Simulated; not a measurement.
# As2Cu6S8, r2SCAN: a self-consistent calculation at fixed positions

Program: an electronic-structure code (development build), plane waves with its own PAW datasets. The cell is strained, with displaced atoms. It was generated, and needn't be a real material.

## Input

Lengths are in Å, energies in eV and positions fractional. Keys for the starting density, mixing and convergence are left out.

```yaml
crystal:
  lattice:
    - [7.45872, 0.119357, -0.240437]
    - [0.103693, 6.799753, -0.263594]
    - [-0.199687, -0.251989, 6.41924]
  atoms:
    - { symbol: As, position: [0.994878, 0.163984, 0.003671] }
    - { symbol: As, position: [0.504619, 0.818182, 0.506144] }
    - { symbol: Cu, position: [0.001829, 0.846816, 0.494773] }
    - { symbol: Cu, position: [0.495649, 0.145053, 0.001495] }
    - { symbol: Cu, position: [0.760396, 0.679515, 0.002529] }
    - { symbol: Cu, position: [0.751608, 0.325977, 0.506129] }
    - { symbol: Cu, position: [0.254735, 0.672669, 0.013245] }
    - { symbol: Cu, position: [0.249792, 0.329492, 0.515397] }
    - { symbol: S, position: [0.003556, 0.183289, 0.371359] }
    - { symbol: S, position: [0.494923, 0.822602, 0.861744] }
    - { symbol: S, position: [0.002939, 0.851507, 0.877334] }
    - { symbol: S, position: [0.493928, 0.138688, 0.378668] }
    - { symbol: S, position: [0.73755, 0.654261, 0.377926] }
    - { symbol: S, position: [0.754697, 0.339453, 0.8808] }
    - { symbol: S, position: [0.254765, 0.663058, 0.380126] }
    - { symbol: S, position: [0.242518, 0.332615, 0.87766] }
kpoints:
  mp_grid: { grid: [3, 3, 3], shift: [0.5, 0.5, 0.5] }
magnetization:
  spin_polarized: false
scf:
  occupations: { method: fermi_dirac, width: 0.0633 }
  lower_state_search: "off"
hamiltonian:
  pseudopotentials: { kind: paw }
  xc: r2scan
basis:
  ecutwfc: 500
```

## Result

- Free energy: -56766.2078 eV per cell, -3547.8880 eV per atom (its zero depends on the PAW datasets)
- Energy extrapolated to zero smearing: -56766.2023 eV per cell
- Valence electrons: 192
- k-points at the start of the run: 14
- Spin: not polarised

Electrons near each atom are the smooth valence density's integral over a sphere (radii in Å: As 1.40, Cu 1.40, S 1.32). The spheres may overlap, only waves up to 11 Å⁻¹ are summed, and the values aren't ionic charges.

| Atom | Electrons |
|---|---|
| As 1 | 14.17 |
| As 2 | 14.25 |
| Cu 3 | 18.39 |
| Cu 4 | 18.44 |
| Cu 5 | 18.49 |
| Cu 6 | 18.53 |
| Cu 7 | 18.50 |
| Cu 8 | 18.59 |
| S 9 | 5.41 |
| S 10 | 5.42 |
| S 11 | 5.42 |
| S 12 | 5.33 |
| S 13 | 5.40 |
| S 14 | 5.36 |
| S 15 | 5.39 |
| S 16 | 5.33 |

Long-wave Fourier components of the smooth valence density, as its integral over the cell times exp(-iG·r), in electrons:

| h k l | d, Å | Re | Im |
|---|---|---|---|
| 1 0 0 | 7.446 | 0.67 | -0.50 |
| 0 1 0 | 6.782 | 0.85 | 1.51 |
| 0 0 1 | 6.395 | -0.20 | 0.32 |
| 1 1 0 | 5.084 | -0.38 | 4.26 |
| 1 0 -1 | 5.006 | -7.52 | 0.86 |
| 1 -1 0 | 4.946 | 0.23 | -3.68 |
| 0 1 -1 | 4.841 | -0.05 | 10.9 |
| 1 0 1 | 4.710 | -7.83 | -1.10 |
| 0 1 1 | 4.485 | 5.23 | 9.97 |
| 1 1 -1 | 4.188 | -8.53 | 3.12 |
| 1 -1 1 | 3.941 | -7.92 | 0.75 |
| 1 -1 -1 | 3.885 | -6.60 | -2.56 |
| 1 1 1 | 3.800 | -7.36 | -0.42 |
| 2 0 0 | 3.723 | -9.37 | 3.59 |

This state isn't known to be the ground state.
